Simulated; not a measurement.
# Na2Cd2F6, a composed functional: a self-consistent calculation at fixed positions

Program: an electronic-structure code (development build), plane waves with its own PAW datasets. The cell is a known structure type with other elements put in, then strained and with its atoms displaced. It was generated, and needn't be a real material.

## Input

Lengths are in Å, energies in eV and positions fractional. Keys for the starting density, mixing and convergence are left out.

```yaml
crystal:
  lattice:
    - [4.459808, 0.001049, 0.001854]
    - [-1.590729, 5.393028, -0.007385]
    - [-0.00165, -0.048171, 7.078022]
  atoms:
    - { symbol: Na, position: [0.915108, 0.007521, 0.802071] }
    - { symbol: Na, position: [0.925772, 0.001244, 0.307423] }
    - { symbol: Cd, position: [0.582034, 0.306256, 0.056803] }
    - { symbol: Cd, position: [0.640843, 0.405969, 0.544363] }
    - { symbol: F, position: [0.954443, 0.264817, 0.05215] }
    - { symbol: F, position: [0.92072, 0.244588, 0.552347] }
    - { symbol: F, position: [0.76259, 0.61597, 0.36737] }
    - { symbol: F, position: [0.430286, 0.108116, 0.854609] }
    - { symbol: F, position: [0.433463, 0.100675, 0.23492] }
    - { symbol: F, position: [0.755364, 0.606139, 0.740122] }
kpoints:
  mp_grid: { grid: [4, 4, 3], shift: [0.0, 0.0, 0.0] }
magnetization:
  spin_polarized: false
scf:
  occupations: { method: fermi_dirac, width: 0.0147 }
  lower_state_search: "off"
hamiltonian:
  pseudopotentials: { kind: paw }
  xc:
    exchange: { pbe: { weight: 1.0, kappa: 0.735, mu: 0.1262 } }
    correlation: lyp
basis:
  ecutwfc: 420
```

## Result

- Free energy: -24094.2006 eV per cell, -2409.4201 eV per atom (its zero depends on the PAW datasets)
- Energy extrapolated to zero smearing: -24094.2006 eV per cell
- Valence electrons: 100
- k-points at the start of the run: 26
- Spin: not polarised

Electrons near each atom are the smooth valence density's integral over a sphere (radii in Å: Na 1.40, Cd 1.40, F 0.96). The spheres may overlap, only waves up to 11 Å⁻¹ are summed, and the values aren't ionic charges.

| Atom | Electrons |
|---|---|
| Na 1 | 8.46 |
| Na 2 | 8.48 |
| Cd 3 | 20.50 |
| Cd 4 | 20.70 |
| F 5 | 6.88 |
| F 6 | 6.88 |
| F 7 | 6.90 |
| F 8 | 6.81 |
| F 9 | 6.89 |
| F 10 | 6.84 |

Long-wave Fourier components of the smooth valence density, as its integral over the cell times exp(-iG·r), in electrons:

| h k l | d, Å | Re | Im |
|---|---|---|---|
| 0 0 1 | 7.078 | -0.90 | -0.84 |
| 0 1 0 | 5.393 | -4.56 | -38.9 |
| 0 1 -1 | 4.307 | 17.4 | -7.42 |
| 1 0 0 | 4.278 | -10.1 | 39.5 |
| 0 1 1 | 4.273 | 9.63 | -15.4 |
| 1 -1 0 | 3.937 | 8.17 | -32.9 |
| 1 0 -1 | 3.665 | -3.65 | -14.2 |
| 1 0 1 | 3.658 | -10.5 | -8.90 |
| 0 0 2 | 3.539 | 8.19 | -5.81 |
| 1 -1 1 | 3.446 | -9.18 | 2.96 |
| 1 -1 -1 | 3.435 | -6.64 | -2.01 |
| 0 1 -2 | 2.970 | -5.04 | -41.2 |
| 1 1 0 | 2.968 | 20.4 | -4.85 |
| 0 1 2 | 2.948 | -43.2 | -6.59 |

This state isn't known to be the ground state.
